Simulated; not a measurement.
# SnAuB2Ni3Yb, r2SCAN: a self-consistent calculation at fixed positions

Program: an electronic-structure code (development build), plane waves with its own PAW datasets. The cell is a stack of two films. It was generated, and needn't be a real material.

## Input

Lengths are in Å, energies in eV and positions fractional. Keys for the starting density, mixing and convergence are left out.

```yaml
crystal:
  lattice:
    - [4.194322, 0.001196, -0.005248]
    - [-0.001196, -4.200503, 0.004937]
    - [-0.009742, -0.009165, 7.829206]
  atoms:
    - { symbol: Sn, position: [0.695481, 0.140497, 0.109514] }
    - { symbol: Au, position: [0.183174, 0.146517, 0.339406] }
    - { symbol: B, position: [0.208075, 0.64116, 0.10707] }
    - { symbol: Ni, position: [0.141976, 0.895197, 0.814691], spin: 2.0 }
    - { symbol: Ni, position: [0.0953, 0.393834, 0.586966], spin: 2.0 }
    - { symbol: Ni, position: [0.641023, 0.908606, 0.58834], spin: 2.0 }
    - { symbol: Yb, position: [0.606679, 0.376525, 0.814448], spin: 1.0 }
    - { symbol: B, position: [0.126536, 0.893014, 0.579709] }
kpoints:
  mp_grid: { grid: [4, 4, 3], shift: [0.5, 0.5, 0.0] }
magnetization:
  spin_polarized: true
scf:
  occupations: { method: fermi_dirac }
hamiltonian:
  pseudopotentials: { kind: paw }
  xc: r2scan
basis:
  ecutwfc: 500
```

## Result

- Free energy: -50852.0882 eV per cell, -6356.5110 eV per atom (its zero depends on the PAW datasets)
- Energy extrapolated to zero smearing: -50851.9630 eV per cell
- Valence electrons: 117
- k-points at the start of the run: 24
- Spin: collinear
- Total spin moment of the cell: about 0.3 μB

Electrons near each atom are the smooth valence density's integral over a sphere (radii in Å: Sn 1.40, Au 1.40, B 1.15, Ni 1.38, Yb 1.40). The spheres may overlap, only waves up to 11 Å⁻¹ are summed, and the values aren't ionic charges. The spin moments are the program's own, from other spheres that don't overlap.

| Atom | Electrons | Spin moment, μB |
|---|---|---|
| Sn 1 | 12.28 | 0.00 |
| Au 2 | 18.06 | 0.00 |
| B 3 | 2.11 | 0.00 |
| Ni 4 | 17.76 | 0.03 |
| Ni 5 | 17.98 | 0.00 |
| Ni 6 | 17.65 | 0.00 |
| Yb 7 | 22.24 | 0.28 |
| B 8 | 3.14 | 0.00 |

Long-wave Fourier components of the smooth valence density, as its integral over the cell times exp(-iG·r), in electrons:

| h k l | d, Å | Re | Im |
|---|---|---|---|
| 0 0 1 | 7.829 | -13.5 | 31.0 |
| 0 1 0 | 4.200 | 15.0 | -22.0 |
| 1 0 0 | 4.194 | 2.03 | -3.81 |
| 0 0 2 | 3.915 | -12.5 | -2.68 |
| 0 1 1 | 3.705 | -12.5 | -10.4 |
| 1 0 -1 | 3.701 | -3.85 | 16.2 |
| 0 1 -1 | 3.698 | 6.70 | 9.79 |
| 1 0 1 | 3.693 | -17.5 | 5.13 |
| 1 -1 0 | 2.969 | -0.58 | -4.07 |
| 1 1 0 | 2.967 | 3.66 | -0.57 |
| 0 1 2 | 2.867 | 4.05 | 4.49 |
| 1 0 -2 | 2.865 | -15.3 | 6.18 |
| 0 1 -2 | 2.860 | -5.91 | 4.96 |
| 1 0 2 | 2.858 | 19.7 | 7.01 |

This state isn't known to be the ground state.
